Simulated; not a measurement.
# Rb2PdBr4, PBEsol: a self-consistent calculation at fixed positions

Program: an electronic-structure code (development build), plane waves with its own PAW datasets. The cell is a known structure type with other elements put in, at an estimated volume. It was generated, and needn't be a real material.

## Input

Lengths are in Å, energies in eV and positions fractional. Keys for the starting density, mixing and convergence are left out.

```yaml
crystal:
  lattice:
    - [7.61856782, 0.0, 0.0]
    - [0.0, 7.61856782, 0.0]
    - [0.0, 0.0, 4.80714195]
  atoms:
    - { symbol: Rb, position: [0.0, 0.5, 0.5] }
    - { symbol: Rb, position: [0.5, 0.0, 0.5] }
    - { symbol: Pd, position: [0.0, 0.0, 0.0] }
    - { symbol: Br, position: [0.221, 0.221, 0.0] }
    - { symbol: Br, position: [0.779, 0.221, 0.0] }
    - { symbol: Br, position: [0.779, 0.779, 0.0] }
    - { symbol: Br, position: [0.221, 0.779, 0.0] }
kpoints:
  mp_grid: { grid: [3, 3, 4], shift: [0.0, 0.0, 0.0] }
magnetization:
  spin_polarized: false
scf:
  occupations: { method: tetrahedron }
  lower_state_search: "off"
hamiltonian:
  pseudopotentials: { kind: paw }
  xc: pbesol
basis:
  ecutwfc: 420
```

## Result

- Free energy: -24294.5949 eV per cell, -3470.6564 eV per atom (its zero depends on the PAW datasets)
- Valence electrons: 64
- k-points at the start of the run: 9
- Spin: not polarised

Electrons near each atom are the smooth valence density's integral over a sphere (radii in Å: Rb 1.40, Pd 1.40, Br 1.40). The spheres may overlap, only waves up to 11 Å⁻¹ are summed, and the values aren't ionic charges.

| Atom | Electrons |
|---|---|
| Rb 1 | 7.44 |
| Rb 2 | 7.44 |
| Pd 3 | 17.50 |
| Br 4 | 6.14 |
| Br 5 | 6.14 |
| Br 6 | 6.14 |
| Br 7 | 6.14 |

Long-wave Fourier components of the smooth valence density, as its integral over the cell times exp(-iG·r), in electrons:

| h k l | d, Å | Re | Im |
|---|---|---|---|
| 0 1 0 | 7.619 | 21.2 | 0.00 |
| 1 0 0 | 7.619 | 21.2 | 0.00 |
| 1 1 0 | 5.387 | 2.68 | 0.00 |
| 1 -1 0 | 5.387 | 2.68 | 0.00 |
| 0 0 1 | 4.807 | 22.4 | 0.00 |
| 0 1 1 | 4.066 | 17.0 | 0.00 |
| 0 1 -1 | 4.066 | 17.0 | 0.00 |
| 1 0 1 | 4.066 | 17.0 | 0.00 |
| 1 0 -1 | 4.066 | 17.0 | 0.00 |
| 0 2 0 | 3.809 | 8.99 | 0.00 |
| 2 0 0 | 3.809 | 8.99 | 0.00 |
| 1 1 1 | 3.587 | 23.6 | 0.00 |
| 1 1 -1 | 3.587 | 23.6 | 0.00 |
| 1 -1 1 | 3.587 | 23.6 | 0.00 |

This state isn't known to be the ground state.
